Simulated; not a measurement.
# SnCoS4Cu2, r2SCAN +U: a self-consistent calculation at fixed positions

Program: an electronic-structure code (development build), plane waves with its own PAW datasets. The cell matches entry 1533607 of the Crystallography Open Database, at 1.001 times its volume per atom.

## Input

Lengths are in Å, energies in eV and positions fractional. Keys for the starting density, mixing and convergence are left out.

```yaml
crystal:
  lattice:
    - [-2.69909591, 2.69909591, 5.39709129]
    - [2.69909591, -2.69909591, 5.39709129]
    - [2.69909591, 2.69909591, -5.39709129]
  atoms:
    - { symbol: Sn, position: [0.5, 0.5, 0.0] }
    - { symbol: Co, position: [0.0, 0.0, 0.0] }
    - { symbol: S, position: [0.3753, 0.3753, 0.4842] }
    - { symbol: S, position: [0.6247, 0.1089, 0.0] }
    - { symbol: S, position: [0.8911, 0.8911, 0.5158] }
    - { symbol: S, position: [0.1089, 0.6247, 0.0] }
    - { symbol: Cu, position: [0.75, 0.25, 0.5] }
    - { symbol: Cu, position: [0.25, 0.75, 0.5] }
kpoints:
  mp_grid: { grid: [4, 4, 5], shift: [0.5, 0.5, 0.0] }
magnetization:
  spin_polarized: true
scf:
  occupations: { method: cold, width: 0.0221 }
hamiltonian:
  pseudopotentials: { kind: paw }
  xc: r2scan
  hubbard:
    projectors: all-electron-ortho-atomic
    sites:
      - { species: Co, l: d, u_eff: 1.48 }
      - { species: Cu, l: d, u_eff: 5.48 }
basis:
  ecutwfc: 500
```

## Result

- Free energy: -28058.2656 eV per cell, -3507.2832 eV per atom (its zero depends on the PAW datasets)
- Energy extrapolated to zero smearing: -28058.2656 eV per cell
- Valence electrons: 93
- k-points at the start of the run: 26
- Spin: collinear
- Total spin moment of the cell: about 3.0 μB

Electrons near each atom are the smooth valence density's integral over a sphere (radii in Å: Sn 1.40, Co 1.39, S 1.32, Cu 1.40). The spheres may overlap, only waves up to 11 Å⁻¹ are summed, and the values aren't ionic charges. The spin moments are the program's own, from other spheres that don't overlap.

| Atom | Electrons | Spin moment, μB |
|---|---|---|
| Sn 1 | 12.31 | 0.01 |
| Co 2 | 16.35 | 2.46 |
| S 3 | 5.48 | 0.05 |
| S 4 | 5.48 | 0.05 |
| S 5 | 5.48 | 0.05 |
| S 6 | 5.48 | 0.05 |
| Cu 7 | 18.87 | 0.03 |
| Cu 8 | 18.87 | 0.03 |

Long-wave Fourier components of the smooth valence density, as its integral over the cell times exp(-iG·r), in electrons:

| h k l | d, Å | Re | Im |
|---|---|---|---|
| 1 1 -1 | 5.397 | -10.1 | 0.00 |
| 0 1 0 | 4.828 | 4.54 | 0.00 |
| 0 1 -1 | 4.828 | 4.54 | 0.00 |
| 1 0 0 | 4.828 | 4.54 | 0.00 |
| 1 0 -1 | 4.828 | 4.54 | 0.00 |
| 0 0 1 | 3.817 | -8.72 | 0.00 |
| 1 -1 0 | 3.817 | -8.72 | 0.00 |
| 0 2 -1 | 3.116 | 50.8 | -11.2 |
| 1 1 0 | 3.116 | 50.8 | 11.2 |
| 1 1 -2 | 3.116 | 50.8 | 11.2 |
| 2 0 -1 | 3.116 | 50.8 | -11.2 |
| 1 2 -2 | 2.994 | 4.03 | 0.00 |
| 1 2 -1 | 2.994 | 4.03 | 0.00 |
| 2 1 -2 | 2.994 | 4.03 | 0.00 |

This state isn't known to be the ground state.
